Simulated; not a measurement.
# Cl2N2Ni2, r2SCAN with spin-orbit coupling: a self-consistent calculation at fixed positions

Program: an electronic-structure code (development build), plane waves with its own PAW datasets. The cell is a known structure type with other elements put in, at an estimated volume. It was generated, and needn't be a real material.

## Input

Lengths are in Å, energies in eV and positions fractional. Keys for the starting density, mixing and convergence are left out.

```yaml
crystal:
  lattice:
    - [3.809265, 0.0, 0.0]
    - [0.0, 3.152295, 0.0]
    - [0.0, 0.0, 7.549834]
  atoms:
    - { symbol: Cl, position: [0.0, 0.0, 0.33] }
    - { symbol: Cl, position: [0.5, 0.5, 0.67] }
    - { symbol: "N", position: [0.0, 0.0, 0.95] }
    - { symbol: "N", position: [0.5, 0.5, 0.05] }
    - { symbol: Ni, position: [0.0, 0.5, 0.1], spin: 2, spin_axis: [-0.66541, 0.57792, 0.47248] }
    - { symbol: Ni, position: [0.5, 0.0, 0.9], spin: 2, spin_axis: [-0.66541, 0.57792, 0.47248] }
kpoints:
  mp_grid: { grid: [5, 6, 3], shift: [0.0, 0.0, 0.0] }
magnetization:
  noncollinear: true
  spin_orbit: true
scf:
  occupations: { method: fermi_dirac }
hamiltonian:
  pseudopotentials: { kind: paw_fr }
  xc: r2scan
basis:
  ecutwfc: 500
```

## Result

- Free energy: -14622.8182 eV per cell, -2437.1364 eV per atom (its zero depends on the PAW datasets)
- Energy extrapolated to zero smearing: -14622.7894 eV per cell
- Valence electrons: 60
- k-points at the start of the run: 46
- Spin: spinor wavefunctions
- Total spin moment of the cell: about (0.0, 0.0, 0.0) μB

Electrons near each atom are the smooth valence density's integral over a sphere (radii in Å: Cl 1.28, N 1.02, Ni 1.38). The spheres may overlap, only waves up to 11 Å⁻¹ are summed, and the values aren't ionic charges. The spin moments are the program's own, under a smooth weight round each atom that overlaps its neighbours', so an atom can show some of a neighbour's spin and they needn't add up to the total.

| Atom | Electrons | Spin moment (x, y, z), μB |
|---|---|---|
| Cl 1 | 6.17 | 0.01, -0.01, 0.00 |
| Cl 2 | 6.17 | 0.01, -0.01, 0.00 |
| N 3 | 4.77 | 0.17, -0.14, -0.12 |
| N 4 | 4.77 | 0.17, -0.14, -0.12 |
| Ni 5 | 18.32 | -0.18, 0.16, 0.13 |
| Ni 6 | 18.32 | -0.18, 0.16, 0.13 |

Long-wave Fourier components of the smooth valence density, as its integral over the cell times exp(-iG·r), in electrons:

| h k l | d, Å | Re | Im |
|---|---|---|---|
| 0 0 1 | 7.550 | 30.3 | 0.00 |
| 0 0 2 | 3.775 | 10.5 | 0.00 |
| 1 0 1 | 3.401 | 0.00 | -21.4 |
| 1 0 -1 | 3.401 | 0.00 | 21.4 |
| 0 1 1 | 2.909 | 0.00 | 11.7 |
| 0 1 -1 | 2.909 | 0.00 | -11.7 |
| 1 0 2 | 2.681 | 0.00 | -15.8 |
| 1 0 -2 | 2.681 | 0.00 | 15.8 |
| 0 0 3 | 2.517 | 1.07 | 0.00 |
| 1 1 0 | 2.429 | -13.9 | 0.00 |
| 1 -1 0 | 2.429 | -13.9 | 0.00 |
| 0 1 2 | 2.420 | 0.00 | 30.0 |
| 0 1 -2 | 2.420 | 0.00 | -30.0 |
| 1 1 1 | 2.312 | -16.0 | 0.00 |

This state isn't known to be the ground state.
